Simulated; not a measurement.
# Hf2Ru4, PBE: a self-consistent calculation at fixed positions

Program: an electronic-structure code (development build), plane waves with its own PAW datasets. The cell is a known structure type with other elements put in, at an estimated volume. It was generated, and needn't be a real material.

## Input

Lengths are in Å, energies in eV and positions fractional. Keys for the starting density, mixing and convergence are left out.

```yaml
crystal:
  lattice:
    - [0.0, 3.61986, 3.61986]
    - [3.61986, 0.0, 3.61986]
    - [3.61986, 3.61986, 0.0]
  atoms:
    - { symbol: Hf, position: [0.0, 0.0, 0.0] }
    - { symbol: Hf, position: [0.25, 0.25, 0.25] }
    - { symbol: Ru, position: [0.625, 0.625, 0.625] }
    - { symbol: Ru, position: [0.125, 0.625, 0.625] }
    - { symbol: Ru, position: [0.625, 0.625, 0.125] }
    - { symbol: Ru, position: [0.625, 0.125, 0.625] }
kpoints:
  mp_grid: { grid: [4, 4, 4], shift: [0.0, 0.0, 0.0] }
magnetization:
  spin_polarized: false
scf:
  occupations: { method: fermi_dirac, width: 0.0364 }
  lower_state_search: "off"
hamiltonian:
  pseudopotentials: { kind: paw }
  xc: pbe
basis:
  ecutwfc: 420
```

## Result

- Free energy: -54959.3380 eV per cell, -9159.8897 eV per atom (its zero depends on the PAW datasets)
- Energy extrapolated to zero smearing: -54959.3159 eV per cell
- Valence electrons: 116
- k-points at the start of the run: 8
- Spin: not polarised

Electrons near each atom are the smooth valence density's integral over a sphere (radii in Å: Hf 1.40, Ru 1.40). The spheres may overlap, only waves up to 11 Å⁻¹ are summed, and the values aren't ionic charges.

| Atom | Electrons |
|---|---|
| Hf 1 | 24.01 |
| Hf 2 | 24.01 |
| Ru 3 | 15.53 |
| Ru 4 | 15.53 |
| Ru 5 | 15.53 |
| Ru 6 | 15.53 |

Long-wave Fourier components of the smooth valence density, as its integral over the cell times exp(-iG·r), in electrons:

| h k l | d, Å | Re | Im |
|---|---|---|---|
| 0 0 1 | 4.180 | 3.47 | -3.47 |
| 0 1 0 | 4.180 | 3.47 | -3.47 |
| 1 0 0 | 4.180 | 3.47 | -3.47 |
| 1 1 1 | 4.180 | 3.47 | 3.47 |
| 0 1 -1 | 2.560 | 30.8 | 0.00 |
| 1 0 -1 | 2.560 | 30.8 | 0.00 |
| 1 1 2 | 2.560 | 30.8 | 0.00 |
| 1 2 1 | 2.560 | 30.8 | 0.00 |
| 1 -1 0 | 2.560 | 30.8 | 0.00 |
| 2 1 1 | 2.560 | 30.8 | 0.00 |
| 0 1 2 | 2.183 | 22.7 | 22.7 |
| 0 2 1 | 2.183 | 22.7 | 22.7 |
| 1 0 2 | 2.183 | 22.7 | 22.7 |
| 1 1 -1 | 2.183 | 22.7 | -22.7 |

This state isn't known to be the ground state.
